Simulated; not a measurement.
# Se2Cu2Na2, r2SCAN with spin-orbit coupling: a self-consistent calculation at fixed positions

Program: an electronic-structure code (development build), plane waves with its own PAW datasets. The cell is a crystal's, with a point defect. It was generated, and needn't be a real material. It carries a charge of -1 e.

## Input

Lengths are in Å, energies in eV and positions fractional. Keys for the starting density, mixing and convergence are left out.

```yaml
crystal:
  lattice:
    - [4.01718, -0.017072, -0.02349]
    - [-0.017072, 3.946776, 0.013494]
    - [-0.039073, 0.022447, 6.544623]
  atoms:
    - { symbol: Se, position: [0.261905, 0.228086, 0.734526] }
    - { symbol: Se, position: [0.773871, 0.750849, 0.262635] }
    - { symbol: Cu, position: [0.245433, 0.268142, 0.144914] }
    - { symbol: Na, position: [0.748438, 0.748752, 0.86913] }
    - { symbol: Na, position: [0.742536, 0.279454, 0.492547] }
    - { symbol: Cu, position: [0.287671, 0.77456, 0.510528] }
kpoints:
  mp_grid: { grid: [5, 5, 3], shift: [0.0, 0.5, 0.0] }
magnetization:
  noncollinear: true
  spin_orbit: true
scf:
  occupations: { method: methfessel_paxton, width: 0.0391 }
hamiltonian:
  pseudopotentials: { kind: paw_fr }
  xc: r2scan
total_charge: -1
basis:
  ecutwfc: 500
```

## Result

- Free energy: -27177.0483 eV per cell, -4529.5081 eV per atom (its zero depends on the PAW datasets)
- Energy extrapolated to zero smearing: -27177.0483 eV per cell
- Valence electrons: 89
- k-points at the start of the run: 38
- Spin: spinor wavefunctions, with every site's spin moment under 0.01 μB

Electrons near each atom are the smooth valence density's integral over a sphere (radii in Å: Se 1.40, Cu 1.40, Na 1.40). The spheres may overlap, only waves up to 11 Å⁻¹ are summed, and the values aren't ionic charges.

| Atom | Electrons |
|---|---|
| Se 1 | 15.35 |
| Se 2 | 15.26 |
| Cu 3 | 18.31 |
| Na 4 | 8.43 |
| Na 5 | 8.91 |
| Cu 6 | 18.74 |

Long-wave Fourier components of the smooth valence density, as the integral over the cell of the density times exp(-iG·r), in electrons:

| h k l | d, Å | Re | Im |
|---|---|---|---|
| 0 0 1 | 6.544 | -12.1 | -7.42 |
| 1 0 0 | 4.017 | -2.84 | -17.5 |
| 0 1 0 | 3.947 | 1.06 | 0.04 |
| 1 0 -1 | 3.442 | -3.38 | 6.78 |
| 1 0 1 | 3.406 | 11.5 | 0.22 |
| 0 1 1 | 3.390 | 2.52 | -9.60 |
| 0 1 -1 | 3.369 | -7.18 | -15.8 |
| 0 0 2 | 3.272 | -5.14 | -9.62 |
| 1 -1 0 | 2.827 | 20.8 | -2.00 |
| 1 1 0 | 2.803 | -21.8 | -4.24 |
| 1 -1 -1 | 2.608 | 28.4 | 8.71 |
| 1 -1 1 | 2.583 | 32.3 | -5.02 |
| 1 1 -1 | 2.580 | -32.8 | -0.03 |
| 1 1 1 | 2.574 | -26.0 | 13.2 |

This state isn't known to be the ground state.
